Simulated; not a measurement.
# ErAg3, BLYP: a self-consistent calculation at fixed positions

Program: an electronic-structure code (development build), plane waves with its own PAW datasets. The cell is a known structure type with other elements put in, at an estimated volume. It was generated, and needn't be a real material.

## Input

Lengths are in Å, energies in eV and positions fractional. Keys for the starting density, mixing and convergence are left out.

```yaml
crystal:
  lattice:
    - [4.183151, 0.0, 0.0]
    - [0.0, 4.183151, 0.0]
    - [0.0, 0.0, 4.183151]
  atoms:
    - { symbol: Er, position: [0.0, 0.0, 0.0] }
    - { symbol: Ag, position: [0.0, 0.5, 0.5] }
    - { symbol: Ag, position: [0.5, 0.0, 0.5] }
    - { symbol: Ag, position: [0.5, 0.5, 0.0] }
kpoints:
  mp_grid: { grid: [4, 4, 4], shift: [0.5, 0.5, 0.5] }
magnetization:
  spin_polarized: false
scf:
  occupations: { method: cold, width: 0.0424 }
  lower_state_search: "off"
hamiltonian:
  pseudopotentials: { kind: paw }
  xc: blyp
basis:
  ecutwfc: 420
```

## Result

- Free energy: -34925.5070 eV per cell, -8731.3767 eV per atom (its zero depends on the PAW datasets)
- Energy extrapolated to zero smearing: -34925.4999 eV per cell
- Valence electrons: 79
- k-points at the start of the run: 4
- Spin: not polarised

Electrons near each atom are the smooth valence density's integral over a sphere (radii in Å: Er 1.40, Ag 1.40). The spheres may overlap, only waves up to 11 Å⁻¹ are summed, and the values aren't ionic charges.

| Atom | Electrons |
|---|---|
| Er 1 | 20.18 |
| Ag 2 | 18.22 |
| Ag 3 | 18.22 |
| Ag 4 | 18.22 |

Long-wave Fourier components of the smooth valence density, as its integral over the cell times exp(-iG·r), in electrons:

| h k l | d, Å | Re | Im |
|---|---|---|---|
| 0 0 1 | 4.183 | 2.07 | 0.00 |
| 0 1 0 | 4.183 | 2.07 | 0.00 |
| 1 0 0 | 4.183 | 2.07 | 0.00 |
| 0 1 1 | 2.958 | 1.97 | 0.00 |
| 0 1 -1 | 2.958 | 1.97 | 0.00 |
| 1 0 1 | 2.958 | 1.97 | 0.00 |
| 1 0 -1 | 2.958 | 1.97 | 0.00 |
| 1 1 0 | 2.958 | 1.97 | 0.00 |
| 1 -1 0 | 2.958 | 1.97 | 0.00 |
| 1 1 1 | 2.415 | 43.7 | 0.00 |
| 1 1 -1 | 2.415 | 43.7 | 0.00 |
| 1 -1 1 | 2.415 | 43.7 | 0.00 |
| 1 -1 -1 | 2.415 | 43.7 | 0.00 |
| 0 0 2 | 2.092 | 37.4 | 0.00 |

A later search on this cell and these settings reached a state 7.4 meV per atom lower, so the state above isn't the ground state.
